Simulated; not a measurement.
# CrF6K2Na, r2SCAN +U: a self-consistent calculation at fixed positions

Program: an electronic-structure code (development build), plane waves with its own PAW datasets. The cell is disordered. It was generated, and needn't be a real material.

## Input

Lengths are in Å, energies in eV and positions fractional. Keys for the starting density, mixing and convergence are left out.

```yaml
crystal:
  lattice:
    - [5.469528, 0.232326, 0.481902]
    - [-0.257078, 5.776678, -0.871962]
    - [-0.530499, -1.15091, 5.054036]
  atoms:
    - { symbol: Cr, position: [0.838233, 0.831295, 0.811045], spin: 3.0 }
    - { symbol: F, position: [0.809083, 0.763604, 0.344294] }
    - { symbol: F, position: [0.874322, 0.576548, 0.030206] }
    - { symbol: F, position: [0.919034, 0.285557, 0.839159] }
    - { symbol: F, position: [0.546917, 0.36309, 0.375771] }
    - { symbol: F, position: [0.081964, 0.063902, 0.627754] }
    - { symbol: F, position: [0.772071, 0.063993, 0.569955] }
    - { symbol: K, position: [0.018444, 0.3571, 0.358881] }
    - { symbol: K, position: [0.453667, 0.354864, 0.87133] }
    - { symbol: Na, position: [0.442405, 0.943088, 0.243851] }
kpoints:
  mp_grid: { grid: [4, 4, 4], shift: [0.5, 0.0, 0.5] }
magnetization:
  spin_polarized: true
scf:
  occupations: { method: cold, width: 0.1358 }
  lower_state_search: "off"
hamiltonian:
  pseudopotentials: { kind: paw }
  xc: r2scan
  hubbard:
    projectors: all-electron-ortho-atomic
    sites: [{ species: Cr, l: d, u_eff: 6.85 }]
basis:
  ecutwfc: 500
```

## Result

- Free energy: -12805.1261 eV per cell, -1280.5126 eV per atom (its zero depends on the PAW datasets)
- Energy extrapolated to zero smearing: -12805.1261 eV per cell
- Valence electrons: 83
- k-points at the start of the run: 32
- Spin: collinear
- Total spin moment of the cell: about 5.0 μB

Electrons near each atom are the smooth valence density's integral over a sphere (radii in Å: Cr 1.40, F 0.96, K 1.40, Na 1.40). The spheres may overlap, only waves up to 11 Å⁻¹ are summed, and the values aren't ionic charges. The spin moments are the program's own, from other spheres that don't overlap.

| Atom | Electrons | Spin moment, μB |
|---|---|---|
| Cr 1 | 12.92 | 3.75 |
| F 2 | 6.71 | -0.35 |
| F 3 | 6.75 | -0.02 |
| F 4 | 6.75 | 0.39 |
| F 5 | 6.70 | 0.01 |
| F 6 | 6.80 | 0.13 |
| F 7 | 6.81 | -0.25 |
| K 8 | 7.88 | 0.01 |
| K 9 | 7.89 | 0.00 |
| Na 10 | 8.23 | 0.01 |

Eigenvalues of the Hubbard occupation matrices (spin up; spin down):

- Cr 1 3d: 0.82 0.98 0.99 1.00 1.00; 0.01 0.01 0.02 0.02 0.04

Long-wave Fourier components of the smooth valence density, as its integral over the cell times exp(-iG·r), in electrons:

| h k l | d, Å | Re | Im |
|---|---|---|---|
| 1 0 0 | 5.492 | 12.2 | 23.9 |
| 0 1 0 | 5.458 | 5.47 | -5.21 |
| 0 0 1 | 4.862 | -4.04 | 4.45 |
| 0 1 -1 | 4.526 | -14.4 | -0.53 |
| 1 -1 0 | 3.922 | 12.5 | -2.57 |
| 1 1 0 | 3.822 | -10.3 | 4.79 |
| 1 0 -1 | 3.702 | 5.95 | -12.5 |
| 1 0 1 | 3.582 | -6.31 | 13.7 |
| 1 1 -1 | 3.509 | 1.30 | -12.6 |
| 1 -1 1 | 3.477 | -7.77 | 8.02 |
| 0 1 1 | 3.117 | -6.16 | 12.4 |
| 0 2 -1 | 2.857 | -7.20 | 7.05 |
| 1 -1 -1 | 2.754 | 2.37 | -21.3 |
| 2 0 0 | 2.746 | 10.1 | 20.5 |

This state isn't known to be the ground state.
